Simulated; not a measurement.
# BaAlGeH, r2SCAN: a self-consistent calculation at fixed positions

Program: an electronic-structure code (development build), plane waves with its own PAW datasets. The cell is strained, with displaced atoms. It was generated, and needn't be a real material.

## Input

Lengths are in Å, energies in eV and positions fractional. Keys for the starting density, mixing and convergence are left out.

```yaml
crystal:
  lattice:
    - [2.195021, 3.698563, 0.005212]
    - [-2.192025, 3.696833, -0.005312]
    - [0.012634, -6.9e-05, 5.203394]
  atoms:
    - { symbol: Ba, position: [0.966171, 0.003239, 0.01976] }
    - { symbol: Al, position: [0.65506, 0.631861, 0.554796] }
    - { symbol: Ge, position: [0.36062, 0.293973, 0.450008] }
    - { symbol: H, position: [0.679263, 0.675537, 0.878814] }
kpoints:
  mp_grid: { grid: [5, 5, 4], shift: [0.5, 0.5, 0.5] }
magnetization:
  spin_polarized: false
scf:
  occupations: { method: fermi_dirac, width: 0.0487 }
  lower_state_search: "off"
hamiltonian:
  pseudopotentials: { kind: paw }
  xc: r2scan
basis:
  ecutwfc: 500
```

## Result

- Free energy: -10826.0561 eV per cell, -2706.5140 eV per atom (its zero depends on the PAW datasets)
- Energy extrapolated to zero smearing: -10826.0561 eV per cell
- Valence electrons: 28
- k-points at the start of the run: 50
- Spin: not polarised

Electrons near each atom are the smooth valence density's integral over a sphere (radii in Å: Ba 1.40, Al 1.40, Ge 1.40, H 0.66). The spheres may overlap, only waves up to 11 Å⁻¹ are summed, and the values aren't ionic charges.

| Atom | Electrons |
|---|---|
| Ba 1 | 7.39 |
| Al 2 | 2.19 |
| Ge 3 | 13.11 |
| H 4 | 0.71 |

Long-wave Fourier components of the smooth valence density, as its integral over the cell times exp(-iG·r), in electrons:

| h k l | d, Å | Re | Im |
|---|---|---|---|
| 0 0 1 | 5.203 | -6.02 | -3.40 |
| 1 0 0 | 3.774 | -3.27 | -5.84 |
| 0 1 0 | 3.772 | 0.74 | -9.21 |
| 1 1 0 | 3.698 | -2.28 | 8.33 |
| 1 0 1 | 3.061 | 6.56 | 9.21 |
| 0 1 -1 | 3.060 | 9.72 | 9.05 |
| 1 0 -1 | 3.049 | 12.3 | 6.80 |
| 0 1 1 | 3.048 | 2.55 | 9.09 |
| 1 1 -1 | 3.014 | 5.17 | -7.93 |
| 1 1 1 | 3.014 | 11.5 | -6.08 |
| 0 0 2 | 2.602 | 9.69 | 5.17 |
| 1 -1 0 | 2.193 | 9.07 | -2.84 |
| 2 1 0 | 2.150 | 9.32 | -0.36 |
| 1 2 0 | 2.148 | 9.03 | 2.50 |

This state isn't known to be the ground state.
